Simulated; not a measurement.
# Bi2Cl4Ag2S2, PBE: a self-consistent calculation at fixed positions

Program: an electronic-structure code (development build), plane waves with its own PAW datasets. The cell is a known structure type with other elements put in, at an estimated volume. It was generated, and needn't be a real material.

## Input

Lengths are in Å, energies in eV and positions fractional. Keys for the starting density, mixing and convergence are left out.

```yaml
crystal:
  lattice:
    - [4.056665, 0.0, 0.0]
    - [2.028333, -6.534206, 0.0]
    - [0.0, 0.0, -8.786886]
  atoms:
    - { symbol: Bi, position: [0.2997, 0.4006, 0.75] }
    - { symbol: Bi, position: [0.7003, 0.5994, 0.25] }
    - { symbol: Cl, position: [0.35239, 0.29522, 0.43825] }
    - { symbol: Cl, position: [0.64761, 0.70478, 0.93825] }
    - { symbol: Cl, position: [0.64761, 0.70478, 0.56175] }
    - { symbol: Cl, position: [0.35239, 0.29522, 0.06175] }
    - { symbol: Ag, position: [0.0, 0.0, 0.5] }
    - { symbol: Ag, position: [0.0, 0.0, 0.0] }
    - { symbol: S, position: [0.93727, 0.12546, 0.75] }
    - { symbol: S, position: [0.06273, 0.87454, 0.25] }
kpoints:
  mp_grid: { grid: [5, 3, 2], shift: [0.0, 0.5, 0.0] }
magnetization:
  spin_polarized: false
scf:
  occupations: { method: fermi_dirac }
  lower_state_search: "off"
hamiltonian:
  pseudopotentials: { kind: paw }
  xc: pbe
basis:
  ecutwfc: 420
```

## Result

- Free energy: -46101.8617 eV per cell, -4610.1862 eV per atom (its zero depends on the PAW datasets)
- Energy extrapolated to zero smearing: -46101.8573 eV per cell
- Valence electrons: 108
- k-points at the start of the run: 16
- Spin: not polarised

Electrons near each atom are the smooth valence density's integral over a sphere (radii in Å: Bi 1.40, Cl 1.28, Ag 1.40, S 1.32). The spheres may overlap, only waves up to 11 Å⁻¹ are summed, and the values aren't ionic charges.

| Atom | Electrons |
|---|---|
| Bi 1 | 12.54 |
| Bi 2 | 12.54 |
| Cl 3 | 6.18 |
| Cl 4 | 6.18 |
| Cl 5 | 6.18 |
| Cl 6 | 6.18 |
| Ag 7 | 18.15 |
| Ag 8 | 18.15 |
| S 9 | 5.44 |
| S 10 | 5.44 |

Long-wave Fourier components of the smooth valence density, as its integral over the cell times exp(-iG·r), in electrons:

| h k l | d, Å | Re | Im |
|---|---|---|---|
| 0 1 0 | 6.534 | 14.3 | 0.00 |
| 0 1 1 | 5.243 | 11.9 | 0.00 |
| 0 1 -1 | 5.243 | -11.9 | 0.00 |
| 0 0 2 | 4.393 | 16.3 | 0.00 |
| 1 0 0 | 3.874 | 19.0 | 0.00 |
| 1 1 0 | 3.874 | 19.0 | 0.00 |
| 0 1 2 | 3.646 | 35.2 | 0.00 |
| 0 1 -2 | 3.646 | 35.2 | 0.00 |
| 1 0 1 | 3.545 | 9.53 | 0.00 |
| 1 0 -1 | 3.545 | -9.53 | 0.00 |
| 1 1 1 | 3.545 | -9.53 | 0.00 |
| 1 1 -1 | 3.545 | 9.53 | 0.00 |
| 0 2 0 | 3.267 | 18.8 | 0.00 |
| 0 2 1 | 3.062 | -6.79 | 0.00 |

This state isn't known to be the ground state.
